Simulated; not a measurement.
# Ba2WO6Fe, PBE: a self-consistent calculation at fixed positions

Program: an electronic-structure code (development build), plane waves with its own PAW datasets. The cell is strained, with displaced atoms. It was generated, and needn't be a real material.

## Input

Lengths are in Å, energies in eV and positions fractional. Keys for the starting density, mixing and convergence are left out.

```yaml
crystal:
  lattice:
    - [-0.077958, 4.187058, 4.239174]
    - [4.201193, -0.030397, 4.191613]
    - [4.19547, 4.133773, -0.024674]
  atoms:
    - { symbol: Ba, position: [0.255557, 0.249831, 0.235922] }
    - { symbol: Ba, position: [0.757288, 0.745551, 0.747246] }
    - { symbol: W, position: [0.983463, 0.006511, 0.002478] }
    - { symbol: O, position: [0.75293, 0.236117, 0.238551] }
    - { symbol: O, position: [0.236521, 0.760448, 0.228452] }
    - { symbol: O, position: [0.234908, 0.766966, 0.758175] }
    - { symbol: O, position: [0.760592, 0.233125, 0.768761] }
    - { symbol: O, position: [0.238747, 0.225446, 0.773677] }
    - { symbol: O, position: [0.758757, 0.769934, 0.234948] }
    - { symbol: Fe, position: [0.506385, 0.49992, 0.49208] }
kpoints:
  mp_grid: { grid: [4, 4, 4], shift: [0.0, 0.0, 0.0] }
magnetization:
  spin_polarized: false
scf:
  occupations: { method: fermi_dirac }
  lower_state_search: "off"
hamiltonian:
  pseudopotentials: { kind: paw }
  xc: pbe
basis:
  ecutwfc: 420
```

## Result

- Free energy: -30175.6060 eV per cell, -3017.5606 eV per atom (its zero depends on the PAW datasets)
- Energy extrapolated to zero smearing: -30175.5459 eV per cell
- Valence electrons: 86
- k-points at the start of the run: 36
- Spin: not polarised

Electrons near each atom are the smooth valence density's integral over a sphere (radii in Å: Ba 1.40, W 1.40, O 0.95, Fe 1.40). The spheres may overlap, only waves up to 11 Å⁻¹ are summed, and the values aren't ionic charges.

| Atom | Electrons |
|---|---|
| Ba 1 | 7.35 |
| Ba 2 | 7.35 |
| W 3 | 13.02 |
| O 4 | 5.66 |
| O 5 | 5.64 |
| O 6 | 5.62 |
| O 7 | 5.69 |
| O 8 | 5.63 |
| O 9 | 5.67 |
| Fe 10 | 15.17 |

Long-wave Fourier components of the smooth valence density, as its integral over the cell times exp(-iG·r), in electrons:

| h k l | d, Å | Re | Im |
|---|---|---|---|
| 1 0 0 | 4.934 | -1.17 | 1.57 |
| 0 1 0 | 4.861 | -0.02 | -0.36 |
| 0 0 1 | 4.851 | 0.48 | -0.82 |
| 1 1 1 | 4.814 | -0.48 | 0.40 |
| 0 1 1 | 4.236 | 22.2 | -0.46 |
| 1 1 0 | 4.227 | 22.3 | 0.75 |
| 1 0 1 | 4.175 | 22.3 | 0.95 |
| 1 0 -1 | 3.018 | 16.4 | -1.38 |
| 1 -1 0 | 3.003 | 16.4 | -0.20 |
| 2 1 1 | 2.978 | 16.2 | 0.88 |
| 1 2 1 | 2.967 | 16.4 | 0.62 |
| 0 1 -1 | 2.963 | 16.5 | -1.64 |
| 1 1 2 | 2.945 | 16.2 | 0.30 |
| 1 -1 -1 | 2.578 | -5.48 | 1.85 |

This state isn't known to be the ground state.
